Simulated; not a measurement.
# MnRh2Sn, PBE: a self-consistent calculation at fixed positions

Program: an electronic-structure code (development build), plane waves with its own PAW datasets. The cell is a slab in vacuum. It was generated, and needn't be a real material.

## Input

Lengths are in Å, energies in eV and positions fractional. Keys for the starting density, mixing and convergence are left out.

```yaml
crystal:
  lattice:
    - [4.168788, 0.0, 0.0]
    - [1.941869, -3.751, 0.0]
    - [0.0, 0.0, 16.064168]
  atoms:
    - { symbol: Mn, position: [0.139671, 0.129851, 0.079199] }
    - { symbol: Rh, position: [0.535058, 0.406158, 0.124681] }
    - { symbol: Rh, position: [0.731093, 0.832947, 0.030443] }
    - { symbol: Sn, position: [0.692262, 0.784556, 0.1986] }
kpoints:
  mp_grid: { grid: [5, 5, 1], shift: [0.5, 0.5, 0.0] }
magnetization:
  spin_polarized: false
scf:
  occupations: { method: fermi_dirac }
  lower_state_search: "off"
hamiltonian:
  pseudopotentials: { kind: paw }
  xc: pbe
basis:
  ecutwfc: 420
```

## Result

- Free energy: -22724.8196 eV per cell, -5681.2049 eV per atom (its zero depends on the PAW datasets)
- Energy extrapolated to zero smearing: -22724.6804 eV per cell
- Valence electrons: 63
- k-points at the start of the run: 13
- Spin: not polarised

Electrons near each atom are the smooth valence density's integral over a sphere (radii in Å: Mn 1.40, Rh 1.40, Sn 1.40). The spheres may overlap, only waves up to 11 Å⁻¹ are summed, and the values aren't ionic charges.

| Atom | Electrons |
|---|---|
| Mn 1 | 14.65 |
| Rh 2 | 16.53 |
| Rh 3 | 16.16 |
| Sn 4 | 12.41 |

Long-wave Fourier components of the smooth valence density, as its integral over the cell times exp(-iG·r), in electrons:

| h k l | d, Å | Re | Im |
|---|---|---|---|
| 0 0 1 | 16.064 | 45.6 | -35.0 |
| 0 0 2 | 8.032 | 12.2 | -41.3 |
| 0 0 3 | 5.355 | -6.50 | -24.9 |
| 0 0 4 | 4.016 | -5.83 | -10.5 |
| 0 1 0 | 3.751 | 5.83 | 4.64 |
| 1 0 0 | 3.702 | -9.63 | 15.0 |
| 0 1 1 | 3.653 | 8.23 | 1.48 |
| 0 1 -1 | 3.653 | 4.42 | 0.74 |
| 1 0 1 | 3.607 | 3.79 | 17.1 |
| 1 0 -1 | 3.607 | -12.9 | 0.42 |
| 1 1 0 | 3.585 | -10.3 | -3.57 |
| 1 1 1 | 3.499 | -9.58 | 0.77 |
| 1 1 -1 | 3.499 | -4.27 | -6.07 |
| 0 1 2 | 3.399 | 3.80 | -1.99 |

This state isn't known to be the ground state.
